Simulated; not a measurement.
# Rh4Eu2, a composed functional: a self-consistent calculation at fixed positions

Program: an electronic-structure code (development build), plane waves with its own PAW datasets. The cell matches entry 1524593 of the Crystallography Open Database, at 1.022 times its volume per atom.

## Input

Lengths are in Å, energies in eV and positions fractional. Keys for the starting density, mixing and convergence are left out.

```yaml
crystal:
  lattice:
    - [0.0, 3.788866, 3.788866]
    - [3.788866, 0.0, 3.788866]
    - [3.788866, 3.788866, 0.0]
  atoms:
    - { symbol: Rh, position: [0.625, 0.625, 0.625] }
    - { symbol: Rh, position: [0.125, 0.625, 0.625] }
    - { symbol: Rh, position: [0.625, 0.625, 0.125] }
    - { symbol: Rh, position: [0.625, 0.125, 0.625] }
    - { symbol: Eu, position: [0.0, 0.0, 0.0] }
    - { symbol: Eu, position: [0.25, 0.25, 0.25] }
kpoints:
  mp_grid: { grid: [4, 4, 4], shift: [0.0, 0.0, 0.0] }
magnetization:
  spin_polarized: false
scf:
  occupations: { method: fermi_dirac }
  lower_state_search: "off"
hamiltonian:
  pseudopotentials: { kind: paw }
  xc: { exchange: { pbe: 0.26, slater: 0.74 }, correlation: lda }
basis:
  ecutwfc: 420
```

## Result

- Free energy: -42560.8353 eV per cell, -7093.4726 eV per atom (its zero depends on the PAW datasets)
- Energy extrapolated to zero smearing: -42560.0322 eV per cell
- Valence electrons: 102
- k-points at the start of the run: 8
- Spin: not polarised

Electrons near each atom are the smooth valence density's integral over a sphere (radii in Å: Rh 1.40, Eu 1.40). The spheres may overlap, only waves up to 11 Å⁻¹ are summed, and the values aren't ionic charges.

| Atom | Electrons |
|---|---|
| Rh 1 | 16.34 |
| Rh 2 | 16.34 |
| Rh 3 | 16.34 |
| Rh 4 | 16.34 |
| Eu 5 | 14.87 |
| Eu 6 | 14.87 |

Long-wave Fourier components of the smooth valence density, as its integral over the cell times exp(-iG·r), in electrons:

| h k l | d, Å | Re | Im |
|---|---|---|---|
| 0 1 0 | 4.375 | -6.59 | 6.59 |
| 1 0 0 | 4.375 | -6.59 | 6.59 |
| 0 0 1 | 4.375 | -6.59 | 6.59 |
| 1 1 1 | 4.375 | -6.59 | -6.59 |
| 1 -1 0 | 2.679 | 17.1 | 0.00 |
| 0 1 -1 | 2.679 | 17.1 | 0.00 |
| 1 0 -1 | 2.679 | 17.1 | 0.00 |
| 1 2 1 | 2.679 | 17.1 | 0.00 |
| 2 1 1 | 2.679 | 17.1 | 0.00 |
| 1 1 2 | 2.679 | 17.1 | 0.00 |
| 1 -1 1 | 2.285 | 18.5 | -18.5 |
| 1 -1 -1 | 2.285 | 18.5 | 18.5 |
| 0 2 1 | 2.285 | 18.5 | 18.5 |
| 1 1 -1 | 2.285 | 18.5 | -18.5 |

This state isn't known to be the ground state.
